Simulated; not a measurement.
# Cs2RhNiBr6, PBE: a self-consistent calculation at fixed positions

Program: an electronic-structure code (development build), plane waves with its own PAW datasets. The cell is a crystal's, with a point defect. It was generated, and needn't be a real material.

## Input

Lengths are in Å, energies in eV and positions fractional. Keys for the starting density, mixing and convergence are left out.

```yaml
crystal:
  lattice:
    - [7.206801, -0.014135, 0.073748]
    - [-3.615641, 6.5492, 0.150465]
    - [0.061552, 0.180547, 6.06613]
  atoms:
    - { symbol: Cs, position: [0.330751, 0.670393, 0.73415], spin: 0.0 }
    - { symbol: Cs, position: [0.679155, 0.347643, 0.24819], spin: 0.0 }
    - { symbol: Rh, position: [0.999055, 0.99778, 0.998209], spin: 1.0 }
    - { symbol: Ni, position: [0.998266, 0.014736, 0.485049], spin: 2.0 }
    - { symbol: Br, position: [0.163106, 0.333614, 0.238264], spin: 0.0 }
    - { symbol: Br, position: [0.821311, 0.145593, 0.74581], spin: 0.0 }
    - { symbol: Br, position: [0.668649, 0.831412, 0.253568], spin: 0.0 }
    - { symbol: Br, position: [0.853594, 0.68869, 0.7434], spin: 0.0 }
    - { symbol: Br, position: [0.16674, 0.849564, 0.2571], spin: 0.0 }
    - { symbol: Br, position: [0.310595, 0.172478, 0.754302], spin: 0.0 }
kpoints:
  mp_grid: { grid: [3, 3, 3], shift: [0.0, 0.5, 0.0] }
magnetization:
  spin_polarized: true
scf:
  occupations: { method: fermi_dirac }
hamiltonian:
  pseudopotentials: { kind: paw }
  xc: pbe
total_charge: -1
basis:
  ecutwfc: 420
```

## Result

- Free energy: -40284.9821 eV per cell, -4028.4982 eV per atom (its zero depends on the PAW datasets)
- Energy extrapolated to zero smearing: -40284.9191 eV per cell
- Valence electrons: 96
- k-points at the start of the run: 14
- Spin: collinear
- Total spin moment of the cell: about 0.0 μB

Electrons near each atom are the smooth valence density's integral over a sphere (radii in Å: Cs 1.40, Rh 1.40, Ni 1.38, Br 1.40). The spheres may overlap, only waves up to 11 Å⁻¹ are summed, and the values aren't ionic charges. The spin moments are the program's own, from other spheres that don't overlap.

| Atom | Electrons | Spin moment, μB |
|---|---|---|
| Cs 1 | 6.71 | -0.01 |
| Cs 2 | 6.71 | 0.00 |
| Rh 3 | 16.30 | -0.80 |
| Ni 4 | 17.43 | 1.04 |
| Br 5 | 6.18 | -0.02 |
| Br 6 | 6.20 | 0.00 |
| Br 7 | 6.19 | 0.01 |
| Br 8 | 6.18 | -0.03 |
| Br 9 | 6.20 | 0.00 |
| Br 10 | 6.24 | 0.00 |

Long-wave Fourier components of the smooth valence density, as its integral over the cell times exp(-iG·r), in electrons:

| h k l | d, Å | Re | Im |
|---|---|---|---|
| 0 1 0 | 6.534 | 32.2 | -0.51 |
| 1 -1 0 | 6.322 | 32.4 | 1.95 |
| 1 0 0 | 6.297 | 32.6 | 0.00 |
| 0 0 1 | 6.058 | -2.29 | -1.40 |
| 0 1 1 | 4.577 | -3.56 | 0.16 |
| 1 0 1 | 4.470 | -0.24 | -1.11 |
| 1 -1 -1 | 4.396 | -0.04 | -0.86 |
| 1 -1 1 | 4.352 | -2.83 | -2.81 |
| 0 1 -1 | 4.318 | -0.57 | 0.60 |
| 1 0 -1 | 4.268 | -3.43 | 0.76 |
| 1 -2 0 | 3.735 | 27.5 | 3.26 |
| 1 1 0 | 3.720 | 27.6 | -0.76 |
| 2 -1 0 | 3.603 | 27.3 | -0.20 |
| 0 2 0 | 3.267 | 12.7 | -1.32 |

This state isn't known to be the ground state.
